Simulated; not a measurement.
# La3O9Mn3, PBE: a self-consistent calculation at fixed positions

Program: an electronic-structure code (development build), plane waves with its own PAW datasets. The cell is a slab in vacuum. It was generated, and needn't be a real material.

## Input

Lengths are in Å, energies in eV and positions fractional. Keys for the starting density, mixing and convergence are left out.

```yaml
crystal:
  lattice:
    - [3.782917, 0.0, 0.0]
    - [-0.008654, 4.033147, 0.0]
    - [0.0, 0.0, 23.623498]
  atoms:
    - { symbol: La, position: [0.018153, 0.953092, 0.137073] }
    - { symbol: La, position: [0.099712, 0.92827, 0.290456] }
    - { symbol: La, position: [0.128068, 0.910295, 0.483872] }
    - { symbol: O, position: [0.511071, 0.011898, 0.0435] }
    - { symbol: O, position: [0.554912, 0.960727, 0.222967] }
    - { symbol: O, position: [0.607413, 0.87903, 0.388521] }
    - { symbol: O, position: [0.457229, 0.505579, 0.130107] }
    - { symbol: O, position: [0.621555, 0.427149, 0.298265] }
    - { symbol: O, position: [0.603955, 0.404782, 0.476409] }
    - { symbol: O, position: [0.995123, 0.519187, 0.048218] }
    - { symbol: O, position: [0.00053, 0.436732, 0.219703] }
    - { symbol: O, position: [0.111554, 0.409139, 0.392292] }
    - { symbol: Mn, position: [0.520165, 0.464283, 0.040894] }
    - { symbol: Mn, position: [0.526903, 0.424296, 0.212339] }
    - { symbol: Mn, position: [0.559225, 0.414002, 0.397513] }
kpoints:
  mp_grid: { grid: [5, 5, 1], shift: [0.0, 0.0, 0.0] }
magnetization:
  spin_polarized: false
scf:
  occupations: { method: fermi_dirac }
  lower_state_search: "off"
hamiltonian:
  pseudopotentials: { kind: paw }
  xc: pbe
basis:
  ecutwfc: 420
```

## Result

- Free energy: -35560.6533 eV per cell, -2370.7102 eV per atom (its zero depends on the PAW datasets)
- Energy extrapolated to zero smearing: -35560.3683 eV per cell
- Valence electrons: 132
- k-points at the start of the run: 13
- Spin: not polarised

Electrons near each atom are the smooth valence density's integral over a sphere (radii in Å: La 1.40, O 0.95, Mn 1.40). The spheres may overlap, only waves up to 11 Å⁻¹ are summed, and the values aren't ionic charges.

| Atom | Electrons |
|---|---|
| La 1 | 8.11 |
| La 2 | 8.15 |
| La 3 | 8.08 |
| O 4 | 5.56 |
| O 5 | 5.72 |
| O 6 | 5.59 |
| O 7 | 5.63 |
| O 8 | 5.59 |
| O 9 | 5.60 |
| O 10 | 5.61 |
| O 11 | 5.73 |
| O 12 | 5.69 |
| Mn 13 | 15.08 |
| Mn 14 | 15.62 |
| Mn 15 | 15.71 |

Long-wave Fourier components of the smooth valence density, as its integral over the cell times exp(-iG·r), in electrons:

| h k l | d, Å | Re | Im |
|---|---|---|---|
| 0 0 1 | 23.623 | 0.38 | -80.6 |
| 0 0 2 | 11.812 | 4.83 | -2.55 |
| 0 0 3 | 7.875 | -2.27 | -25.0 |
| 0 0 4 | 5.906 | 11.1 | 5.37 |
| 0 0 5 | 4.725 | 19.9 | -28.8 |
| 0 1 0 | 4.033 | -30.7 | -11.5 |
| 0 1 1 | 3.976 | -13.4 | 20.0 |
| 0 1 -1 | 3.976 | 2.76 | -16.7 |
| 0 0 6 | 3.937 | -9.68 | -30.3 |
| 0 1 2 | 3.817 | -1.14 | 1.24 |
| 0 1 -2 | 3.817 | -7.45 | 1.34 |
| 1 0 0 | 3.783 | -32.3 | 7.16 |
| 1 0 1 | 3.735 | 1.05 | 17.6 |
| 1 0 -1 | 3.735 | -9.72 | -20.3 |

This state isn't known to be the ground state.
